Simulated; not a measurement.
# Se4Th4, PBE: a self-consistent calculation at fixed positions

Program: an electronic-structure code (development build), plane waves with its own PAW datasets. The cell is strained, with displaced atoms. It was generated, and needn't be a real material.

## Input

Lengths are in Å, energies in eV and positions fractional. Keys for the starting density, mixing and convergence are left out.

```yaml
crystal:
  lattice:
    - [-2.907786, -0.013016, 2.902471]
    - [2.934993, -5.808241, 2.95571]
    - [2.971888, 5.819104, 2.940541]
  atoms:
    - { symbol: Se, position: [0.954524, 0.221645, 0.757184] }
    - { symbol: Se, position: [0.007509, 0.747492, 0.246816] }
    - { symbol: Se, position: [0.532686, 0.247282, 0.228821] }
    - { symbol: Se, position: [0.502239, 0.757792, 0.768429] }
    - { symbol: Th, position: [0.988072, 0.023646, 0.984258] }
    - { symbol: Th, position: [0.972466, 0.476102, 0.500315] }
    - { symbol: Th, position: [0.486898, 0.011424, 0.490825] }
    - { symbol: Th, position: [0.464836, 0.49641, 0.010202] }
kpoints:
  mp_grid: { grid: [5, 3, 3], shift: [0.5, 0.5, 0.0] }
magnetization:
  spin_polarized: false
scf:
  occupations: { method: fermi_dirac }
  lower_state_search: "off"
hamiltonian:
  pseudopotentials: { kind: paw }
  xc: pbe
basis:
  ecutwfc: 420
```

## Result

- Free energy: -74821.4083 eV per cell, -9352.6760 eV per atom (its zero depends on the PAW datasets)
- Energy extrapolated to zero smearing: -74821.3197 eV per cell
- Valence electrons: 112
- k-points at the start of the run: 23
- Spin: not polarised

Electrons near each atom are the smooth valence density's integral over a sphere (radii in Å: Se 1.40, Th 1.40). The spheres may overlap, only waves up to 11 Å⁻¹ are summed, and the values aren't ionic charges.

| Atom | Electrons |
|---|---|
| Se 1 | 15.58 |
| Se 2 | 15.31 |
| Se 3 | 15.51 |
| Se 4 | 15.29 |
| Th 5 | 8.84 |
| Th 6 | 8.61 |
| Th 7 | 8.65 |
| Th 8 | 8.69 |

Long-wave Fourier components of the smooth valence density, as the integral over the cell of the density times exp(-iG·r), in electrons:

| h k l | d, Å | Re | Im |
|---|---|---|---|
| 0 0 1 | 6.789 | 4.57 | -0.18 |
| 0 1 0 | 6.772 | 3.33 | -3.53 |
| 0 1 -1 | 5.814 | -0.02 | -4.24 |
| 0 1 1 | 4.173 | 0.14 | 3.39 |
| 1 0 0 | 4.108 | -0.18 | 5.50 |
| 1 0 -1 | 3.523 | -0.14 | -1.10 |
| 0 1 -2 | 3.519 | 1.45 | -4.97 |
| 1 1 0 | 3.516 | 7.43 | 0.24 |
| 0 2 -1 | 3.512 | -5.95 | -2.86 |
| 1 -1 0 | 3.509 | -5.17 | 1.52 |
| 1 0 1 | 3.507 | -3.79 | -0.35 |
| 0 0 2 | 3.394 | -27.1 | 1.09 |
| 0 2 0 | 3.386 | -27.4 | -4.21 |
| 1 1 -1 | 3.365 | -26.2 | -0.10 |

This state isn't known to be the ground state.
